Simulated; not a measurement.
# NbSn2, PBE: a self-consistent calculation at fixed positions

Program: an electronic-structure code (development build), plane waves with its own PAW datasets. The cell is a known structure type with other elements put in, then strained and with its atoms displaced. It was generated, and needn't be a real material.

## Input

Lengths are in Å, energies in eV and positions fractional. Keys for the starting density, mixing and convergence are left out.

```yaml
crystal:
  lattice:
    - [1.75765, 2.973107, 0.008869]
    - [1.71926, -2.950646, 0.00273]
    - [1.156856, -0.016122, -23.346075]
  atoms:
    - { symbol: Nb, position: [0.977747, 0.063919, 0.998792] }
    - { symbol: Sn, position: [0.1967, 0.721023, 0.926277] }
    - { symbol: Sn, position: [0.24465, 0.709587, 0.071481] }
kpoints:
  mp_grid: { grid: [6, 6, 1], shift: [0.0, 0.0, 0.0] }
magnetization:
  spin_polarized: false
scf:
  occupations: { method: fermi_dirac, width: 0.0879 }
  lower_state_search: "off"
hamiltonian:
  pseudopotentials: { kind: paw }
  xc: pbe
basis:
  ecutwfc: 420
```

## Result

- Free energy: -16597.2887 eV per cell, -5532.4296 eV per atom (its zero depends on the PAW datasets)
- Energy extrapolated to zero smearing: -16597.2544 eV per cell
- Valence electrons: 41
- k-points at the start of the run: 20
- Spin: not polarised

Electrons near each atom are the smooth valence density's integral over a sphere (radii in Å: Nb 1.40, Sn 1.40). The spheres may overlap, only waves up to 11 Å⁻¹ are summed, and the values aren't ionic charges.

| Atom | Electrons |
|---|---|
| Nb 1 | 11.88 |
| Sn 2 | 12.55 |
| Sn 3 | 12.49 |

Long-wave Fourier components of the smooth valence density, as its integral over the cell times exp(-iG·r), in electrons:

| h k l | d, Å | Re | Im |
|---|---|---|---|
| 0 0 1 | 23.350 | 37.7 | 0.27 |
| 0 0 2 | 11.675 | 28.8 | 0.42 |
| 0 0 3 | 7.783 | 16.8 | 0.37 |
| 0 0 4 | 5.837 | 4.90 | 0.15 |
| 0 0 5 | 4.670 | -4.34 | -0.13 |
| 0 0 6 | 3.892 | -9.43 | -0.38 |
| 0 0 7 | 3.336 | -10.2 | -0.47 |
| 1 0 0 | 3.013 | 9.88 | -14.9 |
| 1 0 1 | 3.003 | 9.43 | -12.1 |
| 0 1 0 | 2.979 | 2.80 | 13.1 |
| 1 0 -1 | 2.974 | 9.51 | -14.3 |
| 0 1 1 | 2.970 | 3.01 | 11.7 |
| 1 -1 0 | 2.962 | -9.93 | 3.99 |
| 1 0 2 | 2.946 | 8.25 | -6.62 |

This state isn't known to be the ground state.
